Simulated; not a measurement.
# W4B4, a composed functional: a self-consistent calculation at fixed positions

Program: an electronic-structure code (development build), plane waves with its own PAW datasets. The cell matches entry 9008954 of the Crystallography Open Database, at 0.966 times its volume per atom.

## Input

Lengths are in Å, energies in eV and positions fractional. Keys for the starting density, mixing and convergence are left out.

```yaml
crystal:
  lattice:
    - [-1.53941663, 1.53941663, 8.36671703]
    - [1.53941663, -1.53941663, 8.36671703]
    - [1.53941663, 1.53941663, -8.36671703]
  atoms:
    - { symbol: W, position: [0.197, 0.197, 0.0] }
    - { symbol: W, position: [0.947, 0.447, 0.5] }
    - { symbol: W, position: [0.553, 0.053, 0.5] }
    - { symbol: W, position: [0.803, 0.803, 0.0] }
    - { symbol: B, position: [0.352, 0.352, 0.0] }
    - { symbol: B, position: [0.102, 0.602, 0.5] }
    - { symbol: B, position: [0.398, 0.898, 0.5] }
    - { symbol: B, position: [0.648, 0.648, 0.0] }
kpoints:
  mp_grid: { grid: [6, 6, 8], shift: [0.5, 0.5, 0.0] }
magnetization:
  spin_polarized: false
scf:
  occupations: { method: fermi_dirac }
  lower_state_search: "off"
hamiltonian:
  pseudopotentials: { kind: paw }
  xc:
    exchange: { pbe: { weight: 1.0, kappa: 0.914, mu: 0.1335 } }
    correlation: pbe
basis:
  ecutwfc: 420
```

## Result

- Free energy: -41648.0646 eV per cell, -5206.0081 eV per atom (its zero depends on the PAW datasets)
- Energy extrapolated to zero smearing: -41648.0243 eV per cell
- Valence electrons: 68
- k-points at the start of the run: 87
- Spin: not polarised

Electrons near each atom are the smooth valence density's integral over a sphere (radii in Å: W 1.40, B 1.15). The spheres may overlap, only waves up to 11 Å⁻¹ are summed, and the values aren't ionic charges.

| Atom | Electrons |
|---|---|
| W 1 | 13.03 |
| W 2 | 13.03 |
| W 3 | 13.03 |
| W 4 | 13.03 |
| B 5 | 3.68 |
| B 6 | 3.68 |
| B 7 | 3.68 |
| B 8 | 3.68 |

Long-wave Fourier components of the smooth valence density, as its integral over the cell times exp(-iG·r), in electrons:

| h k l | d, Å | Re | Im |
|---|---|---|---|
| 2 2 -2 | 4.183 | 2.57 | 0.00 |
| 0 1 0 | 3.028 | 3.18 | -3.18 |
| 0 1 -1 | 3.028 | 3.18 | 3.18 |
| 1 0 0 | 3.028 | 3.18 | 3.18 |
| 1 0 -1 | 3.028 | 3.18 | -3.18 |
| 1 2 -2 | 2.696 | -8.62 | 8.62 |
| 1 2 -1 | 2.696 | -8.62 | -8.62 |
| 2 1 -2 | 2.696 | -8.62 | -8.62 |
| 2 1 -1 | 2.696 | -8.62 | 8.62 |
| 2 3 -3 | 2.266 | 9.93 | 9.93 |
| 2 3 -2 | 2.266 | 9.93 | -9.93 |
| 3 2 -3 | 2.266 | 9.93 | -9.93 |
| 3 2 -2 | 2.266 | 9.93 | 9.93 |
| 0 2 -1 | 2.107 | -14.2 | 0.00 |

This state isn't known to be the ground state.
